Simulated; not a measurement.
# CrF3K, LDA +U: a self-consistent calculation at fixed positions

Program: an electronic-structure code (development build), plane waves with its own PAW datasets. The cell is a known structure type with other elements put in, at an estimated volume. It was generated, and needn't be a real material.

## Input

Lengths are in Å, energies in eV and positions fractional. Keys for the starting density, mixing and convergence are left out.

```yaml
crystal:
  lattice:
    - [4.34012134, 0.0, 0.0]
    - [0.0, 4.34012134, 0.0]
    - [0.0, 0.0, 4.34012134]
  atoms:
    - { symbol: Cr, position: [0.0, 0.0, 0.0], spin: 4.0 }
    - { symbol: F, position: [0.5, 0.0, 0.0] }
    - { symbol: F, position: [0.0, 0.5, 0.0] }
    - { symbol: F, position: [0.0, 0.0, 0.5] }
    - { symbol: K, position: [0.5, 0.5, 0.5] }
kpoints:
  mp_grid: { grid: [4, 4, 4], shift: [0.5, 0.5, 0.5] }
magnetization:
  spin_polarized: true
scf:
  occupations: { method: fermi_dirac, width: 0.0147 }
hamiltonian:
  pseudopotentials: { kind: paw }
  xc: lda
  hubbard:
    projectors: all-electron-ortho-atomic
    sites: [{ species: Cr, l: d, u_eff: 4.24 }]
basis:
  ecutwfc: 420
```

## Result

- Free energy: -7202.1312 eV per cell, -1440.4262 eV per atom (its zero depends on the PAW datasets)
- Energy extrapolated to zero smearing: -7202.1312 eV per cell
- Valence electrons: 44
- k-points at the start of the run: 32 (the crystal's symmetry wasn't imposed)
- Spin: collinear
- Total spin moment of the cell: about 4.0 μB

Electrons near each atom are the smooth valence density's integral over a sphere (radii in Å: Cr 1.40, F 0.96, K 1.40). The spheres may overlap, only waves up to 11 Å⁻¹ are summed, and the values aren't ionic charges. The spin moments are the program's own, from other spheres that don't overlap.

| Atom | Electrons | Spin moment, μB |
|---|---|---|
| Cr 1 | 12.92 | 3.29 |
| F 2 | 6.67 | 0.03 |
| F 3 | 6.66 | -0.01 |
| F 4 | 6.67 | 0.03 |
| K 5 | 7.78 | 0.00 |

Eigenvalues of the Hubbard occupation matrices (spin up; spin down):

- Cr 1 3d: 0.14 0.98 0.99 0.99 0.99; 0.03 0.04 0.04 0.08 0.09

Long-wave Fourier components of the smooth valence density, as its integral over the cell times exp(-iG·r), in electrons:

| h k l | d, Å | Re | Im |
|---|---|---|---|
| 0 0 1 | 4.340 | 10.9 | 0.00 |
| 0 1 0 | 4.340 | 11.0 | 0.00 |
| 1 0 0 | 4.340 | 10.9 | 0.00 |
| 0 1 1 | 3.069 | 9.01 | 0.00 |
| 0 1 -1 | 3.069 | 9.01 | 0.00 |
| 1 0 1 | 3.069 | 8.91 | 0.00 |
| 1 0 -1 | 3.069 | 8.91 | 0.00 |
| 1 1 0 | 3.069 | 9.01 | 0.00 |
| 1 -1 0 | 3.069 | 9.01 | 0.00 |
| 1 1 1 | 2.506 | -10.6 | 0.00 |
| 1 1 -1 | 2.506 | -10.6 | 0.00 |
| 1 -1 1 | 2.506 | -10.6 | 0.00 |
| 1 -1 -1 | 2.506 | -10.6 | 0.00 |
| 0 0 2 | 2.170 | 23.6 | 0.00 |

This state isn't known to be the ground state.
